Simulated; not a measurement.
# Na4Cu4O4, r2SCAN: a self-consistent calculation at fixed positions

Program: an electronic-structure code (development build), plane waves with its own PAW datasets. The cell is a known structure type with other elements put in, then strained and with its atoms displaced. It was generated, and needn't be a real material.

## Input

Lengths are in Å, energies in eV and positions fractional. Keys for the starting density, mixing and convergence are left out.

```yaml
crystal:
  lattice:
    - [-0.005287, -0.005416, 4.878168]
    - [4.157822, -4.154764, 2.439194]
    - [4.167607, 4.159263, -2.448219]
  atoms:
    - { symbol: Na, position: [0.231667, 0.185691, 0.153987] }
    - { symbol: Na, position: [0.600699, 0.192797, 0.829726] }
    - { symbol: Na, position: [0.261888, 0.830276, 0.785789] }
    - { symbol: Na, position: [0.926358, 0.816948, 0.184866] }
    - { symbol: Cu, position: [0.866373, 0.247734, 0.507837] }
    - { symbol: Cu, position: [0.844816, 0.528186, 0.789268] }
    - { symbol: Cu, position: [0.598679, 0.783816, 0.503765] }
    - { symbol: Cu, position: [0.572764, 0.465187, 0.243385] }
    - { symbol: O, position: [0.786435, 0.150861, 0.181176] }
    - { symbol: O, position: [0.096804, 0.14401, 0.85778] }
    - { symbol: O, position: [0.724687, 0.82532, 0.804027] }
    - { symbol: O, position: [0.458259, 0.786727, 0.161602] }
kpoints:
  mp_grid: { grid: [4, 3, 3], shift: [0.0, 0.5, 0.0] }
magnetization:
  spin_polarized: false
scf:
  occupations: { method: fermi_dirac }
  lower_state_search: "off"
hamiltonian:
  pseudopotentials: { kind: paw }
  xc: r2scan
basis:
  ecutwfc: 500
```

## Result

- Free energy: -34750.6806 eV per cell, -2895.8901 eV per atom (its zero depends on the PAW datasets)
- Energy extrapolated to zero smearing: -34750.6782 eV per cell
- Valence electrons: 136
- k-points at the start of the run: 19
- Spin: not polarised

Electrons near each atom are the smooth valence density's integral over a sphere (radii in Å: Na 1.40, Cu 1.40, O 0.95). The spheres may overlap, only waves up to 11 Å⁻¹ are summed, and the values aren't ionic charges.

| Atom | Electrons |
|---|---|
| Na 1 | 9.14 |
| Na 2 | 8.61 |
| Na 3 | 8.86 |
| Na 4 | 8.69 |
| Cu 5 | 18.95 |
| Cu 6 | 19.09 |
| Cu 7 | 19.14 |
| Cu 8 | 19.13 |
| O 9 | 5.67 |
| O 10 | 5.66 |
| O 11 | 5.78 |
| O 12 | 5.60 |

Long-wave Fourier components of the smooth valence density, as the integral over the cell of the density times exp(-iG·r), in electrons:

| h k l | d, Å | Re | Im |
|---|---|---|---|
| 0 0 1 | 5.884 | -5.53 | 1.43 |
| 0 1 0 | 5.878 | -6.30 | -0.23 |
| 1 0 -1 | 4.213 | 9.89 | -36.4 |
| 1 1 -1 | 4.211 | -13.0 | 39.8 |
| 1 1 0 | 4.205 | 6.62 | -37.6 |
| 1 0 0 | 4.203 | -7.32 | 41.4 |
| 0 1 1 | 4.163 | -4.50 | -0.25 |
| 0 1 -1 | 4.154 | 7.94 | -4.33 |
| 1 0 -2 | 2.964 | 9.66 | 0.28 |
| 1 1 -2 | 2.962 | -10.1 | -6.87 |
| 1 -1 -1 | 2.959 | 0.77 | 0.40 |
| 1 2 -1 | 2.957 | 6.79 | -8.94 |
| 1 2 0 | 2.957 | -2.14 | -14.0 |
| 1 1 1 | 2.955 | 5.78 | -3.54 |

This state isn't known to be the ground state.
